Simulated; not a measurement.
# CdSe, r2SCAN: a self-consistent calculation at fixed positions

Program: an electronic-structure code (development build), plane waves with its own PAW datasets. The cell is a known structure type with other elements put in, at an estimated volume. It was generated, and needn't be a real material.

## Input

Lengths are in Å, energies in eV and positions fractional. Keys for the starting density, mixing and convergence are left out.

```yaml
crystal:
  lattice:
    - [0.0, 3.109875, 3.109875]
    - [3.109875, 0.0, 3.109875]
    - [3.109875, 3.109875, 0.0]
  atoms:
    - { symbol: Cd, position: [0.25, 0.25, 0.25] }
    - { symbol: Se, position: [0.0, 0.0, 0.0] }
kpoints:
  mp_grid: { grid: [5, 5, 5], shift: [0.0, 0.0, 0.0] }
magnetization:
  spin_polarized: false
scf:
  occupations: { method: cold, width: 0.0123 }
  lower_state_search: "off"
hamiltonian:
  pseudopotentials: { kind: paw }
  xc: r2scan
basis:
  ecutwfc: 500
```

## Result

- Free energy: -13747.8109 eV per cell, -6873.9054 eV per atom (its zero depends on the PAW datasets)
- Energy extrapolated to zero smearing: -13747.8109 eV per cell
- Valence electrons: 36
- k-points at the start of the run: 10
- Spin: not polarised

Electrons near each atom are the smooth valence density's integral over a sphere (radii in Å: Cd 1.40, Se 1.40). The spheres may overlap, only waves up to 11 Å⁻¹ are summed, and the values aren't ionic charges.

| Atom | Electrons |
|---|---|
| Cd 1 | 18.62 |
| Se 2 | 15.07 |

Long-wave Fourier components of the smooth valence density, as its integral over the cell times exp(-iG·r), in electrons:

| h k l | d, Å | Re | Im |
|---|---|---|---|
| 0 0 1 | 3.591 | 12.1 | -14.9 |
| 0 1 0 | 3.591 | 12.1 | -14.9 |
| 1 0 0 | 3.591 | 12.1 | -14.9 |
| 1 1 1 | 3.591 | 12.1 | 14.9 |
| 0 1 1 | 3.110 | -2.62 | 0.00 |
| 1 0 1 | 3.110 | -2.62 | 0.00 |
| 1 1 0 | 3.110 | -2.62 | 0.00 |
| 0 1 -1 | 2.199 | 18.9 | 0.00 |
| 1 0 -1 | 2.199 | 18.9 | 0.00 |
| 1 1 2 | 2.199 | 18.9 | 0.00 |
| 1 2 1 | 2.199 | 18.9 | 0.00 |
| 1 -1 0 | 2.199 | 18.9 | 0.00 |
| 2 1 1 | 2.199 | 18.9 | 0.00 |
| 0 1 2 | 1.875 | 7.22 | 8.53 |

This state isn't known to be the ground state.
